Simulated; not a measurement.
# GeKSn2O8, r2SCAN: a self-consistent calculation at fixed positions

Program: an electronic-structure code (development build), plane waves with its own PAW datasets. The cell is a known structure type with other elements put in, at an estimated volume. It was generated, and needn't be a real material.

## Input

Lengths are in Å, energies in eV and positions fractional. Keys for the starting density, mixing and convergence are left out.

```yaml
crystal:
  lattice:
    - [4.177237, 2.661245, 0.0]
    - [4.177237, -2.661245, 0.0]
    - [0.698592, 0.0, -8.059476]
  atoms:
    - { symbol: Ge, position: [0.0, 0.0, 0.0] }
    - { symbol: K, position: [0.0, 0.0, 0.5] }
    - { symbol: Sn, position: [0.36962, 0.36962, 0.80495] }
    - { symbol: Sn, position: [0.63038, 0.63038, 0.19505] }
    - { symbol: O, position: [0.2314, 0.2314, 0.9527] }
    - { symbol: O, position: [0.7686, 0.7686, 0.0473] }
    - { symbol: O, position: [0.3175, 0.3175, 0.6172] }
    - { symbol: O, position: [0.6825, 0.6825, 0.3828] }
    - { symbol: O, position: [0.7288, 0.2294, 0.826] }
    - { symbol: O, position: [0.7706, 0.2712, 0.174] }
    - { symbol: O, position: [0.2712, 0.7706, 0.174] }
    - { symbol: O, position: [0.2294, 0.7288, 0.826] }
kpoints:
  mp_grid: { grid: [4, 4, 3], shift: [0.0, 0.0, 0.5] }
magnetization:
  spin_polarized: false
scf:
  occupations: { method: fermi_dirac }
  lower_state_search: "off"
hamiltonian:
  pseudopotentials: { kind: paw }
  xc: r2scan
basis:
  ecutwfc: 500
```

## Result

- Free energy: -22442.8813 eV per cell, -1870.2401 eV per atom (its zero depends on the PAW datasets)
- Energy extrapolated to zero smearing: -22442.6520 eV per cell
- Valence electrons: 99
- k-points at the start of the run: 17
- Spin: not polarised

Electrons near each atom are the smooth valence density's integral over a sphere (radii in Å: Ge 1.40, K 1.40, Sn 1.40, O 0.95). The spheres may overlap, only waves up to 11 Å⁻¹ are summed, and the values aren't ionic charges.

| Atom | Electrons |
|---|---|
| Ge 1 | 13.78 |
| K 2 | 7.80 |
| Sn 3 | 16.62 |
| Sn 4 | 16.62 |
| O 5 | 6.03 |
| O 6 | 6.03 |
| O 7 | 5.85 |
| O 8 | 5.85 |
| O 9 | 5.98 |
| O 10 | 5.98 |
| O 11 | 5.98 |
| O 12 | 5.98 |

Long-wave Fourier components of the smooth valence density, as its integral over the cell times exp(-iG·r), in electrons:

| h k l | d, Å | Re | Im |
|---|---|---|---|
| 0 0 1 | 8.059 | 26.5 | 0.00 |
| 0 1 0 | 4.484 | 0.51 | 0.00 |
| 1 0 0 | 4.484 | 0.51 | 0.00 |
| 1 1 0 | 4.162 | 19.0 | 0.00 |
| 0 0 2 | 4.030 | -0.41 | 0.00 |
| 0 1 1 | 3.998 | 27.1 | 0.00 |
| 1 0 1 | 3.998 | 27.1 | 0.00 |
| 0 1 -1 | 3.843 | -18.0 | 0.00 |
| 1 0 -1 | 3.843 | -18.0 | 0.00 |
| 1 1 1 | 3.835 | -18.4 | 0.00 |
| 1 1 -1 | 3.574 | 34.5 | 0.00 |
| 0 1 2 | 3.069 | 28.2 | 0.00 |
| 1 0 2 | 3.069 | 28.2 | 0.00 |
| 1 1 2 | 3.029 | -9.06 | 0.00 |

This state isn't known to be the ground state.
